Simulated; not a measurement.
# P6Zn6Er2, r2SCAN: a self-consistent calculation at fixed positions

Program: an electronic-structure code (development build), plane waves with its own PAW datasets. The cell is a known structure type with other elements put in, then strained and with its atoms displaced. It was generated, and needn't be a real material.

## Input

Lengths are in Å, energies in eV and positions fractional. Keys for the starting density, mixing and convergence are left out.

```yaml
crystal:
  lattice:
    - [2.037333, 3.549073, -0.005046]
    - [-2.02935, 3.544464, -0.019229]
    - [0.070045, -0.069216, 19.986732]
  atoms:
    - { symbol: P, position: [0.321082, 0.335205, 0.587728] }
    - { symbol: P, position: [0.674557, 0.665417, 0.086765] }
    - { symbol: P, position: [0.341828, 0.325035, 0.914437] }
    - { symbol: P, position: [0.66409, 0.66341, 0.413969] }
    - { symbol: Zn, position: [0.3274, 0.351405, 0.131444] }
    - { symbol: Zn, position: [0.669617, 0.6743, 0.630624] }
    - { symbol: Zn, position: [0.339941, 0.335317, 0.369607] }
    - { symbol: Zn, position: [0.674717, 0.656941, 0.870192] }
    - { symbol: Zn, position: [0.341454, 0.327182, 0.751001] }
    - { symbol: Zn, position: [0.670159, 0.672423, 0.252325] }
    - { symbol: P, position: [0.333255, 0.342273, 0.250131] }
    - { symbol: P, position: [0.665029, 0.664274, 0.750007] }
    - { symbol: Er, position: [0.998978, 0.00017, 0.000462] }
    - { symbol: Er, position: [0.001413, 0.997615, 0.49917] }
kpoints:
  mp_grid: { grid: [5, 5, 1], shift: [0.0, 0.5, 0.0] }
magnetization:
  spin_polarized: false
scf:
  occupations: { method: fermi_dirac }
  lower_state_search: standard
hamiltonian:
  pseudopotentials: { kind: paw }
  xc: r2scan
basis:
  ecutwfc: 500
```

## Result

- Free energy: -48711.6992 eV per cell, -3479.4071 eV per atom (its zero depends on the PAW datasets)
- Energy extrapolated to zero smearing: -48711.3101 eV per cell
- Valence electrons: 146
- k-points at the start of the run: 13
- Spin: not polarised

Electrons near each atom are the smooth valence density's integral over a sphere (radii in Å: P 1.39, Zn 1.40, Er 1.40). The spheres may overlap, only waves up to 11 Å⁻¹ are summed, and the values aren't ionic charges.

| Atom | Electrons |
|---|---|
| P 1 | 4.56 |
| P 2 | 4.56 |
| P 3 | 4.56 |
| P 4 | 4.58 |
| Zn 5 | 11.23 |
| Zn 6 | 11.24 |
| Zn 7 | 11.24 |
| Zn 8 | 11.22 |
| Zn 9 | 11.31 |
| Zn 10 | 11.31 |
| P 11 | 4.69 |
| P 12 | 4.68 |
| Er 13 | 19.89 |
| Er 14 | 19.88 |

Long-wave Fourier components of the smooth valence density, as its integral over the cell times exp(-iG·r), in electrons:

| h k l | d, Å | Re | Im |
|---|---|---|---|
| 0 0 1 | 19.986 | -0.09 | -0.23 |
| 0 0 2 | 9.993 | 14.9 | 0.52 |
| 0 0 3 | 6.662 | 0.37 | -0.27 |
| 0 0 4 | 4.997 | 15.6 | -0.08 |
| 0 0 5 | 3.997 | -0.29 | -0.47 |
| 1 1 0 | 3.547 | -2.66 | 1.30 |
| 1 0 0 | 3.531 | -2.49 | 0.64 |
| 0 1 0 | 3.525 | -3.46 | 0.72 |
| 1 1 -1 | 3.496 | -7.14 | 0.84 |
| 1 1 1 | 3.488 | 8.24 | -0.69 |
| 1 0 1 | 3.479 | -6.89 | -0.09 |
| 0 1 -1 | 3.477 | 5.24 | -1.14 |
| 1 0 -1 | 3.476 | 7.91 | 0.47 |
| 0 1 1 | 3.465 | -7.08 | 0.29 |

This state isn't known to be the ground state.
